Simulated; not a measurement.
# Cm2O2, PBE: a self-consistent calculation at fixed positions

Program: an electronic-structure code (development build), plane waves with its own PAW datasets. The cell is strained, with displaced atoms. It was generated, and needn't be a real material.

## Input

Lengths are in Å, energies in eV and positions fractional. Keys for the starting density, mixing and convergence are left out.

```yaml
crystal:
  lattice:
    - [-5.260577, 2.602151, 2.713377]
    - [2.546295, 0.009664, 2.535725]
    - [2.579535, 2.52422, -0.023576]
  atoms:
    - { symbol: Cm, position: [0.01468, 0.97241, 0.034982] }
    - { symbol: Cm, position: [0.48758, 0.496406, 0.492745] }
    - { symbol: O, position: [0.253987, 0.731701, 0.735082] }
    - { symbol: O, position: [0.739688, 0.248536, 0.241327] }
kpoints:
  mp_grid: { grid: [3, 6, 6], shift: [0.5, 0.0, 0.5] }
magnetization:
  spin_polarized: false
scf:
  occupations: { method: fermi_dirac }
  lower_state_search: "off"
hamiltonian:
  pseudopotentials: { kind: paw }
  xc: pbe
basis:
  ecutwfc: 420
```

## Result

- Free energy: -33520.0625 eV per cell, -8380.0156 eV per atom (its zero depends on the PAW datasets)
- Energy extrapolated to zero smearing: -33519.5505 eV per cell
- Valence electrons: 48
- k-points at the start of the run: 54
- Spin: not polarised

Electrons near each atom are the smooth valence density's integral over a sphere (radii in Å: Cm 1.40, O 0.95). The spheres may overlap, only waves up to 11 Å⁻¹ are summed, and the values aren't ionic charges.

| Atom | Electrons |
|---|---|
| Cm 1 | 15.50 |
| Cm 2 | 15.51 |
| O 3 | 5.60 |
| O 4 | 5.54 |

Long-wave Fourier components of the smooth valence density, as the integral over the cell of the density times exp(-iG·r), in electrons:

| h k l | d, Å | Re | Im |
|---|---|---|---|
| 1 0 0 | 6.089 | -0.52 | -2.58 |
| 1 -1 -1 | 3.085 | 1.04 | -0.72 |
| 0 1 0 | 3.067 | -0.63 | 1.41 |
| 0 0 1 | 3.058 | -0.41 | -2.67 |
| 2 0 0 | 3.044 | 10.4 | -0.63 |
| 1 0 -1 | 2.976 | 10.2 | 2.01 |
| 0 1 1 | 2.942 | 10.2 | -0.98 |
| 1 -1 0 | 2.926 | 9.74 | -1.58 |
| 2 -1 -1 | 2.595 | 24.2 | -1.17 |
| 1 1 0 | 2.584 | 24.2 | 2.13 |
| 1 0 1 | 2.541 | 23.3 | -0.72 |
| 2 0 -1 | 2.405 | 0.88 | -0.60 |
| 1 1 1 | 2.357 | -0.19 | -2.08 |
| 2 -1 0 | 2.349 | 0.66 | -3.49 |

This state isn't known to be the ground state. Spin polarisation was switched off, and a magnetic state may lie much lower.
